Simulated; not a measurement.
# B2Ru3Ce, PBE: a self-consistent calculation at fixed positions

Program: an electronic-structure code (development build), plane waves with its own PAW datasets. The cell is disordered. It was generated, and needn't be a real material.

## Input

Lengths are in Å, energies in eV and positions fractional. Keys for the starting density, mixing and convergence are left out.

```yaml
crystal:
  lattice:
    - [4.033486, -0.60911, 0.67933]
    - [-0.710584, 4.455986, -0.943188]
    - [0.088833, 0.9278, 4.832718]
  atoms:
    - { symbol: B, position: [0.438529, 0.803782, 0.782494] }
    - { symbol: B, position: [0.769649, 0.626892, 0.706249] }
    - { symbol: Ru, position: [0.469371, 0.236798, 0.981309] }
    - { symbol: Ru, position: [0.048385, 0.526286, 0.098788] }
    - { symbol: Ru, position: [0.638092, 0.826301, 0.188413] }
    - { symbol: Ce, position: [0.114335, 0.157639, 0.528638] }
kpoints:
  mp_grid: { grid: [5, 4, 4], shift: [0.5, 0.5, 0.0] }
magnetization:
  spin_polarized: false
scf:
  occupations: { method: fermi_dirac }
  lower_state_search: "off"
hamiltonian:
  pseudopotentials: { kind: paw }
  xc: pbe
basis:
  ecutwfc: 420
```

## Result

- Free energy: -24521.7659 eV per cell, -4086.9610 eV per atom (its zero depends on the PAW datasets)
- Energy extrapolated to zero smearing: -24521.6590 eV per cell
- Valence electrons: 66
- k-points at the start of the run: 40
- Spin: not polarised

Electrons near each atom are the smooth valence density's integral over a sphere (radii in Å: B 1.15, Ru 1.40, Ce 1.40). The spheres may overlap, only waves up to 11 Å⁻¹ are summed, and the values aren't ionic charges.

| Atom | Electrons |
|---|---|
| B 1 | 2.95 |
| B 2 | 2.76 |
| Ru 3 | 15.59 |
| Ru 4 | 15.48 |
| Ru 5 | 15.33 |
| Ce 6 | 9.55 |

Long-wave Fourier components of the smooth valence density, as its integral over the cell times exp(-iG·r), in electrons:

| h k l | d, Å | Re | Im |
|---|---|---|---|
| 0 0 1 | 4.863 | 20.3 | -12.3 |
| 0 1 0 | 4.356 | -2.16 | -2.07 |
| 1 0 0 | 3.863 | -4.42 | 0.00 |
| 1 -1 0 | 3.517 | 0.00 | 2.30 |
| 0 1 1 | 3.294 | 0.91 | 0.51 |
| 1 0 1 | 3.278 | -3.42 | 0.06 |
| 0 1 -1 | 3.197 | -16.8 | -2.78 |
| 1 -1 1 | 3.019 | -0.09 | -2.75 |
| 1 0 -1 | 2.822 | -12.1 | 1.98 |
| 1 -1 -1 | 2.706 | -17.8 | -7.78 |
| 1 1 0 | 2.511 | -18.3 | 4.98 |
| 0 0 2 | 2.432 | 5.56 | -11.9 |
| 1 1 1 | 2.345 | -8.14 | 21.0 |
| 1 -2 0 | 2.235 | 20.9 | 3.80 |

This state isn't known to be the ground state.
